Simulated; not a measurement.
# CdF3, HSE06: a self-consistent calculation at fixed positions

Program: an electronic-structure code (development build), plane waves with its own PAW datasets. The system is an isolated atom, molecule or cluster in a periodic box.

## Input

Lengths are in Å, energies in eV and positions fractional. Keys for the starting density, mixing and convergence are left out.

```yaml
crystal:
  lattice:
    - [13.945238, 0.0, 0.0]
    - [0.0, 13.945238, 0.0]
    - [0.0, 0.0, 13.945238]
  atoms:
    - { symbol: Cd, position: [0.5, 0.5, 0.5] }
    - { symbol: F, position: [0.634064972, 0.5, 0.5] }
    - { symbol: F, position: [0.432967514, 0.616103672, 0.5] }
    - { symbol: F, position: [0.432967514, 0.383896328, 0.5] }
kpoints:
  mp_grid: { grid: [1, 1, 1], shift: [0, 0, 0] }
magnetization:
  spin_polarized: true
scf:
  occupations: { method: fermi_dirac }
hamiltonian:
  pseudopotentials: { kind: paw }
  xc: hse06
basis:
  ecutwfc: 420
```

## Result

- Free energy: -10677.3678 eV per cell, -2669.3420 eV per atom (its zero depends on the PAW datasets)
- Energy extrapolated to zero smearing: -10677.3677 eV per cell
- Valence electrons: 41
- k-points at the start of the run: 1
- Spin: collinear
- Total spin moment of the cell: about 1.0 μB

Electrons near each atom are the smooth valence density's integral over a sphere (radii in Å: Cd 1.40, F 0.96). The spheres may overlap, only waves up to 11 Å⁻¹ are summed, and the values aren't ionic charges. The spin moments are the program's own, from other spheres that don't overlap.

| Atom | Electrons | Spin moment, μB |
|---|---|---|
| Cd 1 | 19.41 | 0.19 |
| F 2 | 6.66 | 0.29 |
| F 3 | 6.67 | 0.26 |
| F 4 | 6.67 | 0.26 |

Long-wave Fourier components of the smooth valence density, as its integral over the cell times exp(-iG·r), in electrons:

| h k l | d, Å | Re | Im |
|---|---|---|---|
| 0 0 1 | 13.945 | -40.3 | 0.00 |
| 0 1 0 | 13.945 | -36.6 | 0.00 |
| 1 0 0 | 13.945 | -36.7 | -0.52 |
| 0 1 1 | 9.861 | 36.1 | 0.00 |
| 0 1 -1 | 9.861 | 36.1 | 0.00 |
| 1 0 1 | 9.861 | 36.1 | 0.51 |
| 1 0 -1 | 9.861 | 36.1 | 0.51 |
| 1 1 0 | 9.861 | 32.7 | -0.97 |
| 1 -1 0 | 9.861 | 32.7 | -0.97 |
| 1 1 1 | 8.051 | -32.2 | 0.95 |
| 1 1 -1 | 8.051 | -32.2 | 0.95 |
| 1 -1 1 | 8.051 | -32.2 | 0.95 |
| 1 -1 -1 | 8.051 | -32.2 | 0.95 |
| 0 0 2 | 6.973 | 38.5 | 0.00 |

This state isn't known to be the ground state.
